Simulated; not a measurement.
# Cl4Te4Cd6, r2SCAN: a self-consistent calculation at fixed positions

Program: an electronic-structure code (development build), plane waves with its own PAW datasets. The cell is a known structure type with other elements put in, at an estimated volume. It was generated, and needn't be a real material.

## Input

Lengths are in Å, energies in eV and positions fractional. Keys for the starting density, mixing and convergence are left out.

```yaml
crystal:
  lattice:
    - [-4.589727, 4.589727, 4.589727]
    - [4.589727, -4.589727, 4.589727]
    - [4.589727, 4.589727, -4.589727]
  atoms:
    - { symbol: Cl, position: [0.05, 0.05, 0.05] }
    - { symbol: Cl, position: [0.5, 0.0, 0.45] }
    - { symbol: Cl, position: [0.45, 0.5, 0.0] }
    - { symbol: Cl, position: [0.0, 0.45, 0.5] }
    - { symbol: Te, position: [0.56, 0.56, 0.56] }
    - { symbol: Te, position: [0.5, 0.0, 0.94] }
    - { symbol: Te, position: [0.94, 0.5, 0.0] }
    - { symbol: Te, position: [0.0, 0.94, 0.5] }
    - { symbol: Cd, position: [0.25, 0.562, 0.312] }
    - { symbol: Cd, position: [0.75, 0.938, 0.188] }
    - { symbol: Cd, position: [0.312, 0.25, 0.562] }
    - { symbol: Cd, position: [0.188, 0.75, 0.938] }
    - { symbol: Cd, position: [0.562, 0.312, 0.25] }
    - { symbol: Cd, position: [0.938, 0.188, 0.75] }
kpoints:
  mp_grid: { grid: [3, 3, 3], shift: [0.0, 0.0, 0.0] }
magnetization:
  spin_polarized: false
scf:
  occupations: { method: fermi_dirac }
  lower_state_search: "off"
hamiltonian:
  pseudopotentials: { kind: paw }
  xc: r2scan
total_charge: 1
basis:
  ecutwfc: 500
```

## Result

- Free energy: -81939.9518 eV per cell, -5852.8537 eV per atom (its zero depends on the PAW datasets)
- Energy extrapolated to zero smearing: -81939.8198 eV per cell
- Valence electrons: 211
- k-points at the start of the run: 4
- Spin: not polarised

Electrons near each atom are the smooth valence density's integral over a sphere (radii in Å: Cl 1.28, Te 1.40, Cd 1.40). The spheres may overlap, only waves up to 11 Å⁻¹ are summed, and the values aren't ionic charges.

| Atom | Electrons |
|---|---|
| Cl 1 | 6.15 |
| Cl 2 | 6.15 |
| Cl 3 | 6.15 |
| Cl 4 | 6.15 |
| Te 5 | 14.23 |
| Te 6 | 14.23 |
| Te 7 | 14.23 |
| Te 8 | 14.23 |
| Cd 9 | 18.70 |
| Cd 10 | 18.70 |
| Cd 11 | 18.70 |
| Cd 12 | 18.70 |
| Cd 13 | 18.70 |
| Cd 14 | 18.70 |

Long-wave Fourier components of the smooth valence density, as its integral over the cell times exp(-iG·r), in electrons:

| h k l | d, Å | Re | Im |
|---|---|---|---|
| 0 0 1 | 6.491 | 0.00 | -13.1 |
| 0 1 0 | 6.491 | 0.00 | -13.1 |
| 0 1 -1 | 6.491 | 0.00 | 13.1 |
| 1 0 0 | 6.491 | 0.00 | -13.1 |
| 1 0 -1 | 6.491 | 0.00 | -13.1 |
| 1 -1 0 | 6.491 | 0.00 | 13.1 |
| 1 1 -1 | 4.590 | -49.6 | 0.00 |
| 1 -1 1 | 4.590 | -49.6 | 0.00 |
| 1 -1 -1 | 4.590 | -49.6 | 0.00 |
| 0 1 1 | 3.748 | 17.5 | 29.4 |
| 0 1 -2 | 3.748 | 17.5 | 29.4 |
| 0 2 -1 | 3.748 | -17.5 | 29.4 |
| 1 0 1 | 3.748 | 17.5 | 29.4 |
| 1 0 -2 | 3.748 | -17.5 | -29.4 |

This state isn't known to be the ground state.
